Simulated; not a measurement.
# Cr4V2C4, a composed functional: a self-consistent calculation at fixed positions

Program: an electronic-structure code (development build), plane waves with its own PAW datasets. The cell matches entry 1530865 of the Crystallography Open Database, at 1.001 times its volume per atom.

## Input

Lengths are in Å, energies in eV and positions fractional. Keys for the starting density, mixing and convergence are left out.

```yaml
crystal:
  lattice:
    - [2.854911, 0.0, 0.0]
    - [1.427455, -4.643481, 0.0]
    - [0.0, 0.0, -7.001233]
  atoms:
    - { symbol: Cr, position: [0.142, 0.716, 0.931] }
    - { symbol: Cr, position: [0.858, 0.284, 0.431] }
    - { symbol: Cr, position: [0.858, 0.284, 0.069] }
    - { symbol: Cr, position: [0.142, 0.716, 0.569] }
    - { symbol: V, position: [0.406, 0.188, 0.75] }
    - { symbol: V, position: [0.594, 0.812, 0.25] }
    - { symbol: C, position: [0.755, 0.49, 0.75] }
    - { symbol: C, position: [0.245, 0.51, 0.25] }
    - { symbol: C, position: [0.5, 0.0, 0.0] }
    - { symbol: C, position: [0.5, 0.0, 0.5] }
kpoints:
  mp_grid: { grid: [7, 4, 3], shift: [0.5, 0.5, 0.5] }
magnetization:
  spin_polarized: false
scf:
  occupations: { method: fermi_dirac }
  lower_state_search: "off"
hamiltonian:
  pseudopotentials: { kind: paw }
  xc:
    exchange: { pbe: { weight: 1.0, kappa: 0.916, mu: 0.2421 } }
    correlation: pbe
basis:
  ecutwfc: 420
```

## Result

- Free energy: -20397.3837 eV per cell, -2039.7384 eV per atom (its zero depends on the PAW datasets)
- Energy extrapolated to zero smearing: -20397.2557 eV per cell
- Valence electrons: 98
- k-points at the start of the run: 28
- Spin: not polarised

Electrons near each atom are the smooth valence density's integral over a sphere (radii in Å: Cr 1.40, V 1.40, C 1.06). The spheres may overlap, only waves up to 11 Å⁻¹ are summed, and the values aren't ionic charges.

| Atom | Electrons |
|---|---|
| Cr 1 | 14.17 |
| Cr 2 | 14.17 |
| Cr 3 | 14.17 |
| Cr 4 | 14.17 |
| V 5 | 13.31 |
| V 6 | 13.31 |
| C 7 | 3.94 |
| C 8 | 3.94 |
| C 9 | 4.23 |
| C 10 | 4.23 |

Long-wave Fourier components of the smooth valence density, as its integral over the cell times exp(-iG·r), in electrons:

| h k l | d, Å | Re | Im |
|---|---|---|---|
| 0 1 0 | 4.644 | -1.75 | 0.00 |
| 0 1 1 | 3.870 | 0.69 | 0.00 |
| 0 1 -1 | 3.870 | -0.69 | 0.00 |
| 0 0 2 | 3.501 | 8.15 | 0.00 |
| 0 1 2 | 2.795 | -2.20 | 0.00 |
| 0 1 -2 | 2.795 | -2.20 | 0.00 |
| 1 0 0 | 2.729 | 5.00 | 0.00 |
| 1 1 0 | 2.729 | 5.00 | 0.00 |
| 1 0 1 | 2.543 | 15.2 | 0.00 |
| 1 0 -1 | 2.543 | -15.2 | 0.00 |
| 1 1 1 | 2.543 | -15.2 | 0.00 |
| 1 1 -1 | 2.543 | 15.2 | 0.00 |
| 0 2 0 | 2.322 | -30.9 | 0.00 |
| 0 2 1 | 2.204 | 13.4 | 0.00 |

This state isn't known to be the ground state.
